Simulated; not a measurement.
# Pb2Pd2O4, r2SCAN with spin-orbit coupling: a self-consistent calculation at fixed positions

Program: an electronic-structure code (development build), plane waves with its own PAW datasets. The cell is strained, with displaced atoms. It was generated, and needn't be a real material.

## Input

Lengths are in Å, energies in eV and positions fractional. Keys for the starting density, mixing and convergence are left out.

```yaml
crystal:
  lattice:
    - [-0.00286, -0.004446, 4.539045]
    - [4.639346, -2.715877, 2.269226]
    - [4.65244, 2.733599, -2.275031]
  atoms:
    - { symbol: Pb, position: [0.040169, 0.754447, 0.238006] }
    - { symbol: Pb, position: [0.975155, 0.268522, 0.774175] }
    - { symbol: Pd, position: [0.529262, 0.985939, 0.50391], spin: 1, spin_axis: [0.79446, 0.4668, -0.38849] }
    - { symbol: Pd, position: [0.482545, 0.530225, 0.993798], spin: 1, spin_axis: [0.79446, 0.4668, -0.38849] }
    - { symbol: O, position: [0.967074, 0.37049, 0.378378] }
    - { symbol: O, position: [0.510237, 0.150714, 0.149688] }
    - { symbol: O, position: [0.009802, 0.605196, 0.669458] }
    - { symbol: O, position: [0.584855, 0.795656, 0.879231] }
kpoints:
  mp_grid: { grid: [5, 4, 4], shift: [0.5, 0.5, 0.0] }
magnetization:
  noncollinear: true
  spin_orbit: true
scf:
  occupations: { method: fermi_dirac }
hamiltonian:
  pseudopotentials: { kind: paw_fr }
  xc: r2scan
basis:
  ecutwfc: 500
```

## Result

- Free energy: -40000.7644 eV per cell, -5000.0956 eV per atom (its zero depends on the PAW datasets)
- Energy extrapolated to zero smearing: -40000.7578 eV per cell
- Valence electrons: 88
- k-points at the start of the run: 80
- Spin: spinor wavefunctions, with every site's spin moment under 0.01 μB

Electrons near each atom are the smooth valence density's integral over a sphere (radii in Å: Pb 1.40, Pd 1.40, O 0.95). The spheres may overlap, only waves up to 11 Å⁻¹ are summed, and the values aren't ionic charges.

| Atom | Electrons |
|---|---|
| Pb 1 | 12.03 |
| Pb 2 | 12.25 |
| Pd 3 | 17.44 |
| Pd 4 | 17.84 |
| O 5 | 5.64 |
| O 6 | 5.71 |
| O 7 | 5.79 |
| O 8 | 5.79 |

Long-wave Fourier components of the smooth valence density, as the integral over the cell of the density times exp(-iG·r), in electrons:

| h k l | d, Å | Re | Im |
|---|---|---|---|
| 0 0 1 | 4.706 | 2.90 | 1.16 |
| 0 1 0 | 4.690 | -3.90 | 4.31 |
| 0 1 1 | 4.646 | -13.9 | -1.20 |
| 1 0 -1 | 4.080 | -5.80 | -3.88 |
| 1 1 0 | 4.076 | -9.75 | -0.33 |
| 1 1 -1 | 3.490 | 8.79 | 2.11 |
| 1 0 0 | 3.483 | -8.00 | 3.59 |
| 1 0 -2 | 2.795 | -32.3 | -0.04 |
| 1 1 1 | 2.789 | 34.8 | -4.23 |
| 1 2 0 | 2.786 | -31.6 | 5.54 |
| 1 -1 -1 | 2.785 | 39.0 | -0.91 |
| 0 1 -1 | 2.723 | -18.8 | 5.53 |
| 0 1 2 | 2.697 | 2.46 | -0.36 |
| 0 2 1 | 2.688 | -5.06 | -6.64 |

This state isn't known to be the ground state.
